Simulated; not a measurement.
# O6Si2Ta2, r2SCAN: a self-consistent calculation at fixed positions

Program: an electronic-structure code (development build), plane waves with its own PAW datasets. The cell is disordered. It was generated, and needn't be a real material.

## Input

Lengths are in Å, energies in eV and positions fractional. Keys for the starting density, mixing and convergence are left out.

```yaml
crystal:
  lattice:
    - [3.398082, -0.129438, 0.423081]
    - [0.355842, 4.708956, -0.837124]
    - [0.413482, 0.104859, 4.394553]
  atoms:
    - { symbol: O, position: [0.177991, 0.539204, 0.158877] }
    - { symbol: O, position: [0.509061, 0.715904, 0.487194] }
    - { symbol: Si, position: [0.389375, 0.146547, 0.960451] }
    - { symbol: Si, position: [0.472099, 0.414724, 0.655305] }
    - { symbol: O, position: [0.705302, 0.394179, 0.266152] }
    - { symbol: O, position: [0.970955, 0.486348, 0.576394] }
    - { symbol: O, position: [0.274538, 0.324008, 0.333646] }
    - { symbol: O, position: [0.270562, 0.826327, 0.789556] }
    - { symbol: Ta, position: [0.935255, 0.013144, 0.526792] }
    - { symbol: Ta, position: [0.712315, 0.730557, 0.017862] }
kpoints:
  mp_grid: { grid: [5, 4, 4], shift: [0.0, 0.5, 0.5] }
magnetization:
  spin_polarized: false
scf:
  occupations: { method: gaussian, width: 0.1454 }
  lower_state_search: "off"
hamiltonian:
  pseudopotentials: { kind: paw }
  xc: r2scan
basis:
  ecutwfc: 500
```

## Result

- Free energy: -24539.3023 eV per cell, -2453.9302 eV per atom (its zero depends on the PAW datasets)
- Energy extrapolated to zero smearing: -24539.2906 eV per cell
- Valence electrons: 70
- k-points at the start of the run: 40
- Spin: not polarised

Electrons near each atom are the smooth valence density's integral over a sphere (radii in Å: O 0.95, Si 1.40, Ta 1.40). The spheres may overlap, only waves up to 11 Å⁻¹ are summed, and the values aren't ionic charges.

| Atom | Electrons |
|---|---|
| O 1 | 6.15 |
| O 2 | 6.28 |
| Si 3 | 6.22 |
| Si 4 | 8.01 |
| O 5 | 6.17 |
| O 6 | 6.30 |
| O 7 | 6.55 |
| O 8 | 6.28 |
| Ta 9 | 12.15 |
| Ta 10 | 12.62 |

Long-wave Fourier components of the smooth valence density, as its integral over the cell times exp(-iG·r), in electrons:

| h k l | d, Å | Re | Im |
|---|---|---|---|
| 0 1 0 | 4.741 | -7.49 | 8.28 |
| 0 0 1 | 4.263 | -7.49 | -3.94 |
| 0 1 -1 | 3.437 | 4.62 | -2.50 |
| 1 0 0 | 3.343 | 1.90 | 1.65 |
| 1 0 1 | 2.965 | -4.30 | 2.86 |
| 0 1 1 | 2.957 | -8.19 | 15.4 |
| 1 1 0 | 2.795 | -0.92 | -2.89 |
| 1 -1 0 | 2.673 | 4.45 | 4.96 |
| 1 -1 1 | 2.588 | 0.46 | -8.85 |
| 1 1 1 | 2.446 | -1.80 | 4.73 |
| 1 0 -1 | 2.389 | -5.14 | -1.44 |
| 0 2 0 | 2.370 | 0.47 | 4.57 |
| 1 1 -1 | 2.242 | -8.50 | -0.60 |
| 0 2 -1 | 2.218 | -7.16 | -1.09 |

This state isn't known to be the ground state.
